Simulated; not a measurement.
# Li2Mn2V2O8, r2SCAN: a self-consistent calculation at fixed positions

Program: an electronic-structure code (development build), plane waves with its own PAW datasets. The cell is a slab in vacuum. It was generated, and needn't be a real material.

## Input

Lengths are in Å, energies in eV and positions fractional. Keys for the starting density, mixing and convergence are left out.

```yaml
crystal:
  lattice:
    - [8.763338, 0.0, 0.0]
    - [0.068555, 6.362392, 0.0]
    - [0.0, 0.0, 18.49051547]
  atoms:
    - { symbol: Li, position: [0.219638, 0.748029, 0.46335467] }
    - { symbol: Li, position: [0.541749, 0.249921, 0.46242253] }
    - { symbol: Mn, position: [0.878393, 0.994689, 0.46170009] }
    - { symbol: Mn, position: [0.881957, 0.498051, 0.46139245] }
    - { symbol: V, position: [0.522123, 0.749146, 0.46039654] }
    - { symbol: V, position: [0.234335, 0.249621, 0.46114199] }
    - { symbol: O, position: [0.396491, 0.75122, 0.53415655] }
    - { symbol: O, position: [0.858368, 0.250693, 0.54030487] }
    - { symbol: O, position: [0.356299, 0.251007, 0.53317643] }
    - { symbol: O, position: [0.893215, 0.748678, 0.53992557] }
    - { symbol: O, position: [0.636053, 0.968275, 0.46189467] }
    - { symbol: O, position: [0.123066, 0.465667, 0.46308581] }
    - { symbol: O, position: [0.125895, 0.034519, 0.45969514] }
    - { symbol: O, position: [0.635454, 0.535483, 0.46220889] }
kpoints:
  mp_grid: { grid: [2, 3, 1], shift: [0.5, 0.0, 0.0] }
magnetization:
  spin_polarized: false
scf:
  occupations: { method: fermi_dirac }
  lower_state_search: "off"
hamiltonian:
  pseudopotentials: { kind: paw }
  xc: r2scan
efield:
  axis: 3
  dipole_correction: true
basis:
  ecutwfc: 500
```

## Result

- Free energy: -18592.3317 eV per cell, -1328.0237 eV per atom (its zero depends on the PAW datasets)
- Energy extrapolated to zero smearing: -18592.0926 eV per cell
- Valence electrons: 110
- k-points at the start of the run: 3
- Spin: not polarised

Electrons near each atom are the smooth valence density's integral over a sphere (radii in Å: Li 1.40, Mn 1.40, V 1.40, O 0.95). The spheres may overlap, only waves up to 11 Å⁻¹ are summed, and the values aren't ionic charges.

| Atom | Electrons |
|---|---|
| Li 1 | 3.11 |
| Li 2 | 3.07 |
| Mn 3 | 14.01 |
| Mn 4 | 14.03 |
| V 5 | 13.91 |
| V 6 | 14.23 |
| O 7 | 5.56 |
| O 8 | 5.32 |
| O 9 | 5.59 |
| O 10 | 5.33 |
| O 11 | 5.70 |
| O 12 | 5.74 |
| O 13 | 5.74 |
| O 14 | 5.73 |

Long-wave Fourier components of the smooth valence density, as its integral over the cell times exp(-iG·r), in electrons:

| h k l | d, Å | Re | Im |
|---|---|---|---|
| 0 0 1 | 18.491 | -106 | -14.5 |
| 0 0 2 | 9.245 | 93.2 | 27.0 |
| 1 0 0 | 8.763 | 8.27 | 7.59 |
| 1 0 1 | 7.919 | -6.52 | -8.87 |
| 1 0 -1 | 7.919 | -9.35 | -5.67 |
| 0 1 0 | 6.362 | -0.10 | 0.24 |
| 1 0 2 | 6.360 | 4.18 | 9.48 |
| 1 0 -2 | 6.360 | 9.73 | 3.21 |
| 0 0 3 | 6.163 | -74.9 | -36.2 |
| 0 1 1 | 6.016 | 0.18 | -0.33 |
| 0 1 -1 | 6.016 | 0.06 | -0.10 |
| 0 1 2 | 5.241 | -0.29 | 0.35 |
| 0 1 -2 | 5.241 | -0.07 | -0.04 |
| 1 1 0 | 5.175 | -13.2 | -12.0 |

This state isn't known to be the ground state.
